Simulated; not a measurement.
# As4H12, r2SCAN: a self-consistent calculation at fixed positions

Program: an electronic-structure code (development build), plane waves with its own PAW datasets. The cell is a slab in vacuum. It was generated, and needn't be a real material.

## Input

Lengths are in Å, energies in eV and positions fractional. Keys for the starting density, mixing and convergence are left out.

```yaml
crystal:
  lattice:
    - [6.300392, 0.0, 0.0]
    - [-0.001824, 6.13548, 0.0]
    - [0.0, 0.0, 22.13312896]
  atoms:
    - { symbol: As, position: [0.261013, 0.26175, 0.45513737] }
    - { symbol: As, position: [0.771773, 0.283398, 0.59798387] }
    - { symbol: As, position: [0.260925, 0.776242, 0.59642311] }
    - { symbol: As, position: [0.760145, 0.760075, 0.45658904] }
    - { symbol: H, position: [0.019797, 0.20025, 0.52717989] }
    - { symbol: H, position: [0.524286, 0.031404, 0.57912133] }
    - { symbol: H, position: [0.012936, 0.830492, 0.52565773] }
    - { symbol: H, position: [0.513938, 0.006551, 0.4742206] }
    - { symbol: H, position: [0.519743, 0.006508, 0.43529809] }
    - { symbol: H, position: [0.685539, 0.509055, 0.38664264] }
    - { symbol: H, position: [0.521994, 0.029321, 0.61596031] }
    - { symbol: H, position: [0.320919, 0.496125, 0.386187] }
    - { symbol: H, position: [0.020965, 0.339648, 0.52530866] }
    - { symbol: H, position: [0.18828, 0.50575, 0.38463295] }
    - { symbol: H, position: [0.010728, 0.704009, 0.5267318] }
    - { symbol: H, position: [0.824545, 0.503644, 0.38403969] }
kpoints:
  mp_grid: { grid: [3, 3, 1], shift: [0.0, 0.5, 0.0] }
magnetization:
  spin_polarized: false
scf:
  occupations: { method: fermi_dirac, width: 0.0132 }
  lower_state_search: "off"
hamiltonian:
  pseudopotentials: { kind: paw }
  xc: r2scan
efield:
  axis: 3
  dipole_correction: true
basis:
  ecutwfc: 500
```

## Result

- Free energy: -19633.3798 eV per cell, -1227.0862 eV per atom (its zero depends on the PAW datasets)
- Energy extrapolated to zero smearing: -19633.3760 eV per cell
- Valence electrons: 72
- k-points at the start of the run: 5
- Spin: not polarised

Electrons near each atom are the smooth valence density's integral over a sphere (radii in Å: As 1.40, H 0.66). The spheres may overlap, only waves up to 11 Å⁻¹ are summed, and the values aren't ionic charges.

| Atom | Electrons |
|---|---|
| As 1 | 13.60 |
| As 2 | 13.52 |
| As 3 | 13.52 |
| As 4 | 13.59 |
| H 5 | 0.67 |
| H 6 | 0.70 |
| H 7 | 0.74 |
| H 8 | 0.67 |
| H 9 | 0.67 |
| H 10 | 0.67 |
| H 11 | 0.71 |
| H 12 | 0.70 |
| H 13 | 0.67 |
| H 14 | 0.70 |
| H 15 | 0.74 |
| H 16 | 0.67 |

Long-wave Fourier components of the smooth valence density, as its integral over the cell times exp(-iG·r), in electrons:

| h k l | d, Å | Re | Im |
|---|---|---|---|
| 0 0 1 | 22.133 | -63.3 | 7.57 |
| 0 0 2 | 11.067 | 40.8 | -10.1 |
| 0 0 3 | 7.378 | -13.4 | 5.29 |
| 1 0 0 | 6.300 | 0.94 | -0.03 |
| 0 1 0 | 6.136 | -0.77 | -0.16 |
| 1 0 1 | 6.060 | -1.23 | 0.73 |
| 1 0 -1 | 6.060 | -0.85 | -0.54 |
| 0 1 1 | 5.912 | 0.34 | 2.39 |
| 0 1 -1 | 5.912 | 0.08 | -2.33 |
| 0 0 4 | 5.533 | -9.42 | 5.84 |
| 1 0 2 | 5.475 | 1.50 | -1.53 |
| 1 0 -2 | 5.475 | 1.08 | 1.04 |
| 0 1 2 | 5.366 | 1.01 | -3.07 |
| 0 1 -2 | 5.366 | 1.19 | 3.65 |

This state isn't known to be the ground state.
